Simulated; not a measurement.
# O2TmRb, LDA with spin-orbit coupling: a self-consistent calculation at fixed positions

Program: an electronic-structure code (development build), plane waves with its own PAW datasets. The cell is strained, with displaced atoms. It was generated, and needn't be a real material.

## Input

Lengths are in Å, energies in eV and positions fractional. Keys for the starting density, mixing and convergence are left out.

```yaml
crystal:
  lattice:
    - [1.800105, 3.183379, 0.005847]
    - [-1.660638, 3.102858, -0.031276]
    - [0.023298, -2.123011, 6.590542]
  atoms:
    - { symbol: O, position: [0.15119, 0.279607, 0.679599] }
    - { symbol: O, position: [0.734583, 0.805266, 0.32272] }
    - { symbol: Tm, position: [0.492724, 0.495815, 0.478846], spin: 2, spin_axis: [0.49222, 0.87047, 0.0016] }
    - { symbol: Rb, position: [0.964273, 0.979626, 0.051272] }
kpoints:
  mp_grid: { grid: [6, 6, 3], shift: [0.5, 0.5, 0.0] }
magnetization:
  noncollinear: true
  spin_orbit: true
scf:
  occupations: { method: fermi_dirac, width: 0.0564 }
hamiltonian:
  pseudopotentials: { kind: paw_fr }
  xc: lda
basis:
  ecutwfc: 420
```

## Result

- Free energy: -16983.0215 eV per cell, -4245.7554 eV per atom (its zero depends on the PAW datasets)
- Energy extrapolated to zero smearing: -16982.9780 eV per cell
- Valence electrons: 44
- k-points at the start of the run: 108
- Spin: spinor wavefunctions
- Total spin moment of the cell: about (1.4, 0.7, 0.8) μB

Electrons near each atom are the smooth valence density's integral over a sphere (radii in Å: O 0.95, Tm 1.40, Rb 1.40). The spheres may overlap, only waves up to 11 Å⁻¹ are summed, and the values aren't ionic charges. The spin moments are the program's own, under a smooth weight round each atom that overlaps its neighbours', so an atom can show some of a neighbour's spin and they needn't add up to the total.

| Atom | Electrons | Spin moment (x, y, z), μB |
|---|---|---|
| O 1 | 5.52 | 0.11, 0.06, 0.06 |
| O 2 | 5.67 | 0.07, 0.04, 0.04 |
| Tm 3 | 20.89 | 1.19, 0.62, 0.64 |
| Rb 4 | 7.54 | 0.00, 0.00, 0.00 |

Long-wave Fourier components of the smooth valence density, as the integral over the cell of the density times exp(-iG·r), in electrons:

| h k l | d, Å | Re | Im |
|---|---|---|---|
| 0 0 1 | 6.581 | -18.6 | -4.97 |
| 0 0 2 | 3.290 | 13.5 | 1.67 |
| 1 1 -1 | 3.106 | -11.5 | 3.76 |
| 1 0 0 | 3.059 | -9.38 | 1.10 |
| 1 1 0 | 2.985 | 10.9 | 1.77 |
| 1 0 -1 | 2.936 | 10.6 | -2.41 |
| 0 1 0 | 2.929 | -10.7 | -0.04 |
| 0 1 -1 | 2.864 | 10.7 | 2.17 |
| 1 1 -2 | 2.660 | 23.3 | 0.89 |
| 1 0 1 | 2.636 | 23.5 | 4.41 |
| 0 1 1 | 2.521 | 23.5 | -0.24 |
| 1 1 1 | 2.447 | -5.02 | -2.21 |
| 1 0 -2 | 2.416 | -7.19 | 6.81 |
| 0 1 -2 | 2.401 | -5.81 | 3.85 |

This state isn't known to be the ground state. An open f shell has many self-consistent states, and a run often ends in a higher one.
